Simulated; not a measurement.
# Bi, PBE: a self-consistent calculation at fixed positions

Program: an electronic-structure code (development build), plane waves with its own PAW datasets. The cell is a known structure type with other elements put in, at an estimated volume. It was generated, and needn't be a real material.

## Input

Lengths are in Å, energies in eV and positions fractional. Keys for the starting density, mixing and convergence are left out.

```yaml
crystal:
  lattice:
    - [0.0, 2.53004, 2.53004]
    - [2.53004, 0.0, 2.53004]
    - [2.53004, 2.53004, 0.0]
  atoms:
    - { symbol: Bi, position: [0.0, 0.0, 0.0] }
kpoints:
  mp_grid: { grid: [6, 6, 6], shift: [0.0, 0.0, 0.0] }
magnetization:
  spin_polarized: false
scf:
  occupations: { method: fermi_dirac }
  lower_state_search: "off"
hamiltonian:
  pseudopotentials: { kind: paw }
  xc: pbe
basis:
  ecutwfc: 420
```

## Result

- Free energy: -12396.4251 eV per cell, -12396.4251 eV per atom (its zero depends on the PAW datasets)
- Energy extrapolated to zero smearing: -12396.4119 eV per cell
- Valence electrons: 15
- k-points at the start of the run: 16
- Spin: not polarised

Electrons near each atom are the smooth valence density's integral over a sphere (radii in Å: Bi 1.40). The spheres may overlap, only waves up to 11 Å⁻¹ are summed, and the values aren't ionic charges.

| Atom | Electrons |
|---|---|
| Bi 1 | 12.70 |

Long-wave Fourier components of the smooth valence density, as its integral over the cell times exp(-iG·r), in electrons:

| h k l | d, Å | Re | Im |
|---|---|---|---|
| 0 0 1 | 2.921 | 7.61 | 0.00 |
| 0 1 0 | 2.921 | 7.61 | 0.00 |
| 1 0 0 | 2.921 | 7.61 | 0.00 |
| 1 1 1 | 2.921 | 7.61 | 0.00 |
| 0 1 1 | 2.530 | 6.37 | 0.00 |
| 1 0 1 | 2.530 | 6.37 | 0.00 |
| 1 1 0 | 2.530 | 6.37 | 0.00 |
| 1 2 1 | 1.789 | 3.51 | 0.00 |
| 2 1 1 | 1.789 | 3.51 | 0.00 |
| 0 1 -1 | 1.789 | 3.51 | 0.00 |
| 1 0 -1 | 1.789 | 3.51 | 0.00 |
| 1 1 2 | 1.789 | 3.51 | 0.00 |
| 1 -1 0 | 1.789 | 3.51 | 0.00 |
| 0 1 2 | 1.526 | 2.32 | 0.00 |

This state isn't known to be the ground state.
